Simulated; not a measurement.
# Bi2O9SrTa2, r2SCAN: a self-consistent calculation at fixed positions

Program: an electronic-structure code (development build), plane waves with its own PAW datasets. The cell is strained, with displaced atoms. It was generated, and needn't be a real material.

## Input

Lengths are in Å, energies in eV and positions fractional. Keys for the starting density, mixing and convergence are left out.

```yaml
crystal:
  lattice:
    - [-2.080194, 1.8935679, 12.69435577]
    - [1.91102599, -2.00671711, 12.68560603]
    - [2.07525986, 2.00178297, -12.71202886]
  atoms:
    - { symbol: Bi, position: [0.19857806, 0.18834999, 0.98527556] }
    - { symbol: Bi, position: [0.79291441, 0.7997429, 0.99371853] }
    - { symbol: O, position: [0.49661754, 0.49063029, 0.98871153] }
    - { symbol: O, position: [0.35261581, 0.35472822, 0.01108397] }
    - { symbol: O, position: [0.66097874, 0.64947783, 0.00495713] }
    - { symbol: Sr, position: [0.00375503, 0.9987975, 0.00201778] }
    - { symbol: O, position: [0.75642443, 0.2441939, 0.50325524] }
    - { symbol: O, position: [0.26050184, 0.74556575, 0.50695804] }
    - { symbol: O, position: [0.56894118, 0.07856304, 0.49687955] }
    - { symbol: O, position: [0.08552651, 0.57858327, 0.5123902] }
    - { symbol: O, position: [0.42443642, 0.92438945, 0.50010388] }
    - { symbol: O, position: [0.92409025, 0.42376427, 0.49888429] }
    - { symbol: Ta, position: [0.42082013, 0.42576134, 0.01786155] }
    - { symbol: Ta, position: [0.59699055, 0.59480902, 0.02278192] }
kpoints:
  mp_grid: { grid: [5, 5, 6], shift: [0.0, 0.5, 0.0] }
magnetization:
  spin_polarized: false
scf:
  occupations: { method: fermi_dirac }
  lower_state_search: "off"
hamiltonian:
  pseudopotentials: { kind: paw }
  xc: r2scan
basis:
  ecutwfc: 500
```

## Result

- Free energy: -53394.1506 eV per cell, -3813.8679 eV per atom (its zero depends on the PAW datasets)
- Energy extrapolated to zero smearing: -53394.1487 eV per cell
- Valence electrons: 120
- k-points at the start of the run: 76
- Spin: not polarised

Electrons near each atom are the smooth valence density's integral over a sphere (radii in Å: Bi 1.40, O 0.95, Sr 1.40, Ta 1.40). The spheres may overlap, only waves up to 11 Å⁻¹ are summed, and the values aren't ionic charges.

| Atom | Electrons |
|---|---|
| Bi 1 | 12.49 |
| Bi 2 | 12.47 |
| O 3 | 5.76 |
| O 4 | 5.91 |
| O 5 | 5.84 |
| Sr 6 | 8.03 |
| O 7 | 5.68 |
| O 8 | 5.68 |
| O 9 | 5.81 |
| O 10 | 5.86 |
| O 11 | 5.81 |
| O 12 | 5.85 |
| Ta 13 | 12.50 |
| Ta 14 | 12.30 |

Long-wave Fourier components of the smooth valence density, as the integral over the cell of the density times exp(-iG·r), in electrons:

| h k l | d, Å | Re | Im |
|---|---|---|---|
| 1 1 -1 | 12.689 | 2.14 | 0.03 |
| 2 2 -2 | 6.344 | 5.49 | 0.25 |
| 3 3 -3 | 4.230 | -21.4 | -0.82 |
| 1 0 -1 | 3.946 | -13.8 | -1.02 |
| 0 1 0 | 3.930 | -12.8 | 0.98 |
| 0 1 -1 | 3.855 | -12.9 | -0.67 |
| 1 0 0 | 3.845 | -13.6 | 0.46 |
| 2 1 -2 | 3.624 | -3.40 | 0.79 |
| 1 2 -1 | 3.587 | -4.54 | -1.07 |
| 1 2 -2 | 3.550 | -3.90 | 0.91 |
| 2 1 -1 | 3.526 | -3.79 | -1.23 |
| 4 4 -4 | 3.172 | -12.7 | 0.38 |
| 3 2 -3 | 3.155 | 27.7 | 0.32 |
| 2 3 -2 | 3.115 | 28.0 | -0.46 |

This state isn't known to be the ground state.
